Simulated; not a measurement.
# Cs2Br6Cd2, r2SCAN: a self-consistent calculation at fixed positions

Program: an electronic-structure code (development build), plane waves with its own PAW datasets. The cell is strained, with displaced atoms. It was generated, and needn't be a real material.

## Input

Lengths are in Å, energies in eV and positions fractional. Keys for the starting density, mixing and convergence are left out.

```yaml
crystal:
  lattice:
    - [7.77693, -0.066771, -0.132223]
    - [-3.94629, 6.975868, -0.056873]
    - [-0.113132, -0.121506, 6.669268]
  atoms:
    - { symbol: Cs, position: [0.669551, 0.329342, 0.249496] }
    - { symbol: Cs, position: [0.321788, 0.656917, 0.75572] }
    - { symbol: Br, position: [0.163601, 0.826859, 0.253883] }
    - { symbol: Br, position: [0.328661, 0.161585, 0.746708] }
    - { symbol: Br, position: [0.178514, 0.3394, 0.255248] }
    - { symbol: Br, position: [0.821353, 0.163442, 0.74624] }
    - { symbol: Br, position: [0.673907, 0.838089, 0.257332] }
    - { symbol: Br, position: [0.830637, 0.66912, 0.738005] }
    - { symbol: Cd, position: [0.996164, 0.000607, 0.999656] }
    - { symbol: Cd, position: [0.003385, 0.999227, 0.487526] }
kpoints:
  mp_grid: { grid: [3, 3, 3], shift: [0.5, 0.0, 0.0] }
magnetization:
  spin_polarized: false
scf:
  occupations: { method: fermi_dirac, width: 0.0142 }
  lower_state_search: "off"
hamiltonian:
  pseudopotentials: { kind: paw }
  xc: r2scan
basis:
  ecutwfc: 500
```

## Result

- Free energy: -44680.2001 eV per cell, -4468.0200 eV per atom (its zero depends on the PAW datasets)
- Energy extrapolated to zero smearing: -44680.2001 eV per cell
- Valence electrons: 100
- k-points at the start of the run: 14
- Spin: not polarised

Electrons near each atom are the smooth valence density's integral over a sphere (radii in Å: Cs 1.40, Br 1.40, Cd 1.40). The spheres may overlap, only waves up to 11 Å⁻¹ are summed, and the values aren't ionic charges.

| Atom | Electrons |
|---|---|
| Cs 1 | 6.67 |
| Cs 2 | 6.66 |
| Br 3 | 6.09 |
| Br 4 | 6.09 |
| Br 5 | 6.09 |
| Br 6 | 6.08 |
| Br 7 | 6.11 |
| Br 8 | 6.09 |
| Cd 9 | 18.50 |
| Cd 10 | 18.57 |

Long-wave Fourier components of the smooth valence density, as the integral over the cell of the density times exp(-iG·r), in electrons:

| h k l | d, Å | Re | Im |
|---|---|---|---|
| 0 1 0 | 6.938 | 35.3 | 0.04 |
| 1 -1 0 | 6.833 | 35.0 | -0.04 |
| 1 0 0 | 6.730 | 35.4 | 0.05 |
| 0 0 1 | 6.663 | -1.01 | -1.35 |
| 0 1 -1 | 4.896 | 0.77 | 0.86 |
| 1 0 -1 | 4.852 | -1.21 | 1.54 |
| 1 -1 -1 | 4.800 | 0.42 | 2.50 |
| 1 -1 1 | 4.742 | -1.22 | -0.23 |
| 0 1 1 | 4.721 | -0.93 | -1.46 |
| 1 0 1 | 4.627 | 0.62 | -0.93 |
| 1 -2 0 | 4.006 | 31.7 | -0.72 |
| 1 1 0 | 3.944 | 31.5 | 1.90 |
| 2 -1 0 | 3.886 | 31.3 | -0.48 |
| 0 2 0 | 3.469 | 15.1 | -0.31 |

This state isn't known to be the ground state.
